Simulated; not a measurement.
# ReO6La2Mg, PBE: a self-consistent calculation at fixed positions

Program: an electronic-structure code (development build), plane waves with its own PAW datasets. The cell is a known structure type with other elements put in, at an estimated volume. It was generated, and needn't be a real material.

## Input

Lengths are in Å, energies in eV and positions fractional. Keys for the starting density, mixing and convergence are left out.

```yaml
crystal:
  lattice:
    - [0.0, 5.634149, 0.0]
    - [5.634149, 0.0, 0.0]
    - [2.817075, 2.817075, -4.042579]
  atoms:
    - { symbol: Re, position: [0.5, 0.5, 0.0] }
    - { symbol: O, position: [0.257, 0.257, 0.486] }
    - { symbol: O, position: [0.743, 0.743, 0.514] }
    - { symbol: O, position: [0.2238, 0.2934, 0.0] }
    - { symbol: O, position: [0.2934, 0.7762, 0.0] }
    - { symbol: O, position: [0.7762, 0.7066, 0.0] }
    - { symbol: O, position: [0.7066, 0.2238, 0.0] }
    - { symbol: La, position: [0.75, 0.25, 0.5] }
    - { symbol: La, position: [0.25, 0.75, 0.5] }
    - { symbol: Mg, position: [0.0, 0.0, 0.0] }
kpoints:
  mp_grid: { grid: [4, 4, 5], shift: [0.0, 0.0, 0.5] }
magnetization:
  spin_polarized: false
scf:
  occupations: { method: fermi_dirac }
  lower_state_search: "off"
hamiltonian:
  pseudopotentials: { kind: paw }
  xc: pbe
basis:
  ecutwfc: 420
```

## Result

- Free energy: -28707.4856 eV per cell, -2870.7486 eV per atom (its zero depends on the PAW datasets)
- Energy extrapolated to zero smearing: -28707.3724 eV per cell
- Valence electrons: 83
- k-points at the start of the run: 42
- Spin: not polarised

Electrons near each atom are the smooth valence density's integral over a sphere (radii in Å: Re 1.40, O 0.95, La 1.40, Mg 1.40). The spheres may overlap, only waves up to 11 Å⁻¹ are summed, and the values aren't ionic charges.

| Atom | Electrons |
|---|---|
| Re 1 | 14.67 |
| O 2 | 5.72 |
| O 3 | 5.72 |
| O 4 | 5.74 |
| O 5 | 5.74 |
| O 6 | 5.74 |
| O 7 | 5.74 |
| La 8 | 8.12 |
| La 9 | 8.12 |
| Mg 10 | 9.72 |

Long-wave Fourier components of the smooth valence density, as its integral over the cell times exp(-iG·r), in electrons:

| h k l | d, Å | Re | Im |
|---|---|---|---|
| 0 1 0 | 4.622 | -4.49 | 0.00 |
| 0 1 1 | 4.622 | -4.49 | 0.00 |
| 1 0 0 | 4.622 | -4.49 | 0.00 |
| 1 0 1 | 4.622 | -4.49 | 0.00 |
| 0 0 1 | 4.043 | 16.9 | 0.00 |
| 1 1 1 | 3.984 | 15.9 | 0.00 |
| 1 -1 0 | 3.984 | 15.9 | 0.00 |
| 1 1 0 | 2.838 | 12.4 | 0.00 |
| 1 1 2 | 2.838 | 12.4 | 0.00 |
| 1 -1 1 | 2.838 | 12.4 | 0.00 |
| 1 -1 -1 | 2.838 | 12.4 | 0.00 |
| 0 2 1 | 2.817 | 14.8 | 0.00 |
| 2 0 1 | 2.817 | 14.8 | 0.00 |
| 0 1 2 | 2.431 | 0.32 | 0.00 |

This state isn't known to be the ground state.
